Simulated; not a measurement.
# Y2Ru4Si3B, PBE: a self-consistent calculation at fixed positions

Program: an electronic-structure code (development build), plane waves with its own PAW datasets. The cell is a crystal's, with a point defect. It was generated, and needn't be a real material.

## Input

Lengths are in Å, energies in eV and positions fractional. Keys for the starting density, mixing and convergence are left out.

```yaml
crystal:
  lattice:
    - [-2.072052, 6.099624, 4.828478]
    - [4.121946, -0.007369, -2.2e-05]
    - [2.057314, 2.073473, -4.887535]
  atoms:
    - { symbol: "Y", position: [0.019408, 0.99691, 0.022004] }
    - { symbol: "Y", position: [0.507512, 0.987077, 0.565178] }
    - { symbol: Ru, position: [0.331961, 0.220757, 0.838929] }
    - { symbol: Ru, position: [0.875449, 0.343144, 0.343047] }
    - { symbol: Ru, position: [0.122264, 0.742883, 0.657456] }
    - { symbol: Ru, position: [0.607032, 0.787441, 0.086475] }
    - { symbol: Si, position: [0.19409, 0.374966, 0.428688] }
    - { symbol: Si, position: [0.676702, 0.285402, 0.935497] }
    - { symbol: Si, position: [0.348477, 0.636539, 0.074634] }
    - { symbol: B, position: [0.827394, 0.628741, 0.603597] }
kpoints:
  mp_grid: { grid: [3, 5, 4], shift: [0.5, 0.0, 0.5] }
magnetization:
  spin_polarized: false
scf:
  occupations: { method: fermi_dirac }
  lower_state_search: "off"
hamiltonian:
  pseudopotentials: { kind: paw }
  xc: pbe
basis:
  ecutwfc: 420
```

## Result

- Free energy: -33276.7629 eV per cell, -3327.6763 eV per atom (its zero depends on the PAW datasets)
- Energy extrapolated to zero smearing: -33276.6580 eV per cell
- Valence electrons: 101
- k-points at the start of the run: 30
- Spin: not polarised

Electrons near each atom are the smooth valence density's integral over a sphere (radii in Å: Y 1.40, Ru 1.40, Si 1.40, B 1.15). The spheres may overlap, only waves up to 11 Å⁻¹ are summed, and the values aren't ionic charges.

| Atom | Electrons |
|---|---|
| Y 1 | 8.91 |
| Y 2 | 8.99 |
| Ru 3 | 15.71 |
| Ru 4 | 15.17 |
| Ru 5 | 15.40 |
| Ru 6 | 15.95 |
| Si 7 | 4.08 |
| Si 8 | 4.66 |
| Si 9 | 4.61 |
| B 10 | 2.46 |

Long-wave Fourier components of the smooth valence density, as its integral over the cell times exp(-iG·r), in electrons:

| h k l | d, Å | Re | Im |
|---|---|---|---|
| 1 0 0 | 7.499 | 1.19 | -4.65 |
| 0 0 1 | 5.121 | 5.04 | 6.69 |
| 1 0 -1 | 4.872 | -36.3 | 4.23 |
| 1 -1 -1 | 3.796 | 6.49 | 3.33 |
| 0 1 0 | 3.796 | 7.08 | 2.14 |
| 1 0 1 | 3.788 | 12.3 | -3.12 |
| 2 0 0 | 3.749 | 6.06 | -3.00 |
| 1 -1 0 | 3.626 | -6.34 | -2.05 |
| 0 1 1 | 3.616 | 5.90 | 8.89 |
| 2 0 -1 | 3.499 | -5.01 | -0.79 |
| 2 -1 -1 | 3.197 | 1.32 | -0.97 |
| 1 1 0 | 3.190 | -9.22 | -5.52 |
| 2 -1 0 | 2.907 | -20.5 | -16.1 |
| 1 1 1 | 2.897 | -21.1 | -5.48 |

This state isn't known to be the ground state.
